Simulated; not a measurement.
# ZnPd, r2SCAN: a self-consistent calculation at fixed positions

Program: an electronic-structure code (development build), plane waves with its own PAW datasets. The cell is a crystal's, with a point defect. It was generated, and needn't be a real material.

## Input

Lengths are in Å, energies in eV and positions fractional. Keys for the starting density, mixing and convergence are left out.

```yaml
crystal:
  lattice:
    - [2.775603, 0.019821, 0.043434]
    - [0.019821, 2.578858, 0.054289]
    - [0.055919, 0.069894, 3.292202]
  atoms:
    - { symbol: Zn, position: [0.106926, 0.052166, 0.965128] }
    - { symbol: Pd, position: [0.46435, 0.459188, 0.500308] }
kpoints:
  mp_grid: { grid: [6, 7, 6], shift: [0.5, 0.0, 0.0] }
magnetization:
  spin_polarized: false
scf:
  occupations: { method: cold, width: 0.0233 }
  lower_state_search: "off"
hamiltonian:
  pseudopotentials: { kind: paw }
  xc: r2scan
basis:
  ecutwfc: 500
```

## Result

- Free energy: -10310.7145 eV per cell, -5155.3572 eV per atom (its zero depends on the PAW datasets)
- Energy extrapolated to zero smearing: -10310.7145 eV per cell
- Valence electrons: 30
- k-points at the start of the run: 126
- Spin: not polarised

Electrons near each atom are the smooth valence density's integral over a sphere (radii in Å: Zn 1.40, Pd 1.40). The spheres may overlap, only waves up to 11 Å⁻¹ are summed, and the values aren't ionic charges.

| Atom | Electrons |
|---|---|
| Zn 1 | 12.48 |
| Pd 2 | 18.08 |

Long-wave Fourier components of the smooth valence density, as its integral over the cell times exp(-iG·r), in electrons:

| h k l | d, Å | Re | Im |
|---|---|---|---|
| 0 0 1 | 3.289 | -3.86 | 1.97 |
| 1 0 0 | 2.774 | -4.34 | -7.51 |
| 0 1 0 | 2.577 | -2.55 | -5.09 |
| 1 0 1 | 2.155 | 14.1 | -1.16 |
| 1 0 -1 | 2.088 | 11.8 | -3.36 |
| 0 1 1 | 2.071 | 14.0 | 1.24 |
| 0 1 -1 | 1.988 | 12.5 | -1.42 |
| 1 1 0 | 1.901 | 9.34 | -1.97 |
| 1 -1 0 | 1.875 | 12.4 | -2.25 |
| 1 1 1 | 1.685 | -0.99 | -6.38 |
| 0 0 2 | 1.644 | 10.0 | 2.24 |
| 1 -1 -1 | 1.635 | -0.67 | -2.69 |
| 1 -1 1 | 1.623 | 0.15 | -0.47 |
| 1 1 -1 | 1.609 | -2.62 | -7.21 |

This state isn't known to be the ground state.
